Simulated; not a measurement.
# TeK2Cl6, PBE0: a self-consistent calculation at fixed positions

Program: an electronic-structure code (development build), plane waves with its own PAW datasets. The cell is strained, with displaced atoms. It was generated, and needn't be a real material.

## Input

Lengths are in Å, energies in eV and positions fractional. Keys for the starting density, mixing and convergence are left out.

```yaml
crystal:
  lattice:
    - [-0.291991, 7.083361, 0.115168]
    - [7.072256, -0.291991, -0.173049]
    - [3.512498, 3.314248, -4.878933]
  atoms:
    - { symbol: Te, position: [0.053524, 0.006308, 0.957393] }
    - { symbol: K, position: [0.248873, 0.741541, 0.492578] }
    - { symbol: K, position: [0.728611, 0.227703, 0.571466] }
    - { symbol: Cl, position: [0.265239, 0.228207, 0.494235] }
    - { symbol: Cl, position: [0.71437, 0.729862, 0.538713] }
    - { symbol: Cl, position: [0.254306, 0.234505, 0.97329] }
    - { symbol: Cl, position: [0.253978, 0.698905, 0.040327] }
    - { symbol: Cl, position: [0.76867, 0.776965, 0.957407] }
    - { symbol: Cl, position: [0.746651, 0.277544, 0.982653] }
kpoints:
  mp_grid: { grid: [2, 2, 2], shift: [0, 0, 0] }
magnetization:
  spin_polarized: false
scf:
  occupations: { method: fermi_dirac }
hamiltonian:
  pseudopotentials: { kind: paw }
  xc: pbe0
basis:
  ecutwfc: 420
```

## Result

The hybrid ran on the mesh above. Its free energy and density were then corrected to a 3×3×4 mesh, by adding the change that a PBE run showed between the two meshes.

- Free energy: -16552.2075 eV per cell, -1839.1342 eV per atom (its zero depends on the PAW datasets)
- Valence electrons: 76
- k-points at the start of the run: 8
- Spin: not polarised

Electrons near each atom are the smooth valence density's integral over a sphere (radii in Å: Te 1.40, K 1.40, Cl 1.28). The spheres may overlap, only waves up to 11 Å⁻¹ are summed, and the values aren't ionic charges.

| Atom | Electrons |
|---|---|
| Te 1 | 14.14 |
| K 2 | 7.79 |
| K 3 | 7.81 |
| Cl 4 | 6.32 |
| Cl 5 | 6.20 |
| Cl 6 | 6.42 |
| Cl 7 | 6.18 |
| Cl 8 | 6.27 |
| Cl 9 | 6.17 |

Long-wave Fourier components of the smooth valence density, as its integral over the cell times exp(-iG·r), in electrons:

| h k l | d, Å | Re | Im |
|---|---|---|---|
| 0 1 1 | 5.833 | 14.4 | 2.65 |
| 1 0 0 | 5.790 | 9.95 | -4.03 |
| 1 0 1 | 5.627 | 8.25 | -0.37 |
| 0 1 0 | 5.574 | 12.4 | -0.41 |
| 1 -1 0 | 5.205 | 9.44 | -3.64 |
| 0 0 1 | 4.844 | 9.46 | 8.65 |
| 1 1 1 | 4.798 | 9.78 | -1.02 |
| 1 -1 -1 | 3.652 | 11.2 | -6.25 |
| 2 0 1 | 3.531 | 12.3 | -4.56 |
| 0 2 1 | 3.524 | 13.3 | 1.36 |
| 1 -1 1 | 3.449 | 13.2 | 1.28 |
| 1 1 2 | 3.430 | 12.2 | -3.99 |
| 1 1 0 | 3.388 | 12.3 | -2.00 |
| 1 -2 -1 | 3.146 | 7.44 | -5.27 |

This state isn't known to be the ground state.
